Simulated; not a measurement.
# BaCo2NiO5, PBEsol: a self-consistent calculation at fixed positions

Program: an electronic-structure code (development build), plane waves with its own PAW datasets. The cell is a slab in vacuum. It was generated, and needn't be a real material.

## Input

Lengths are in Å, energies in eV and positions fractional. Keys for the starting density, mixing and convergence are left out.

```yaml
crystal:
  lattice:
    - [5.303564, 0.0, 0.0]
    - [0.066167, 3.552169, 0.0]
    - [0.0, 0.0, 20.6790622]
  atoms:
    - { symbol: Ba, position: [0.429691, 0.436445, 0.58895622] }
    - { symbol: Co, position: [0.910006, 0.444959, 0.48763672] }
    - { symbol: Co, position: [0.402144, 0.901722, 0.44162292] }
    - { symbol: Ni, position: [0.926497, 0.929592, 0.58608867] }
    - { symbol: O, position: [0.17047, 0.444764, 0.4193228] }
    - { symbol: O, position: [0.648117, 0.41839, 0.41104379] }
    - { symbol: O, position: [0.126267, 0.917747, 0.52174622] }
    - { symbol: O, position: [0.672184, 0.910536, 0.51281217] }
    - { symbol: O, position: [0.881606, 0.370813, 0.58839375] }
kpoints:
  mp_grid: { grid: [4, 5, 1], shift: [0.5, 0.0, 0.0] }
magnetization:
  spin_polarized: false
scf:
  occupations: { method: fermi_dirac }
  lower_state_search: "off"
hamiltonian:
  pseudopotentials: { kind: paw }
  xc: pbesol
efield:
  axis: 3
  dipole_correction: true
basis:
  ecutwfc: 420
```

## Result

- Free energy: -24648.2334 eV per cell, -2738.6926 eV per atom (its zero depends on the PAW datasets)
- Energy extrapolated to zero smearing: -24648.0406 eV per cell
- Valence electrons: 92
- k-points at the start of the run: 10
- Spin: not polarised

Electrons near each atom are the smooth valence density's integral over a sphere (radii in Å: Ba 1.40, Co 1.39, Ni 1.38, O 0.95). The spheres may overlap, only waves up to 11 Å⁻¹ are summed, and the values aren't ionic charges.

| Atom | Electrons |
|---|---|
| Ba 1 | 7.50 |
| Co 2 | 16.61 |
| Co 3 | 16.18 |
| Ni 4 | 19.55 |
| O 5 | 5.38 |
| O 6 | 5.31 |
| O 7 | 5.66 |
| O 8 | 5.56 |
| O 9 | 5.87 |

Long-wave Fourier components of the smooth valence density, as its integral over the cell times exp(-iG·r), in electrons:

| h k l | d, Å | Re | Im |
|---|---|---|---|
| 0 0 1 | 20.679 | -83.3 | 5.27 |
| 0 0 2 | 10.339 | 60.3 | -7.41 |
| 0 0 3 | 6.893 | -30.7 | 5.03 |
| 1 0 0 | 5.303 | 13.6 | 8.07 |
| 0 0 4 | 5.170 | 3.45 | 1.02 |
| 1 0 1 | 5.136 | -19.2 | 3.27 |
| 1 0 -1 | 5.136 | -6.23 | -18.0 |
| 1 0 2 | 4.718 | 21.6 | -12.9 |
| 1 0 -2 | 4.718 | -1.12 | 24.0 |
| 1 0 3 | 4.203 | -20.5 | 17.9 |
| 1 0 -3 | 4.203 | 6.41 | -25.0 |
| 0 0 5 | 4.136 | 14.7 | -8.25 |
| 1 0 4 | 3.702 | 16.6 | -16.9 |
| 1 0 -4 | 3.702 | -8.07 | 21.3 |

This state isn't known to be the ground state.
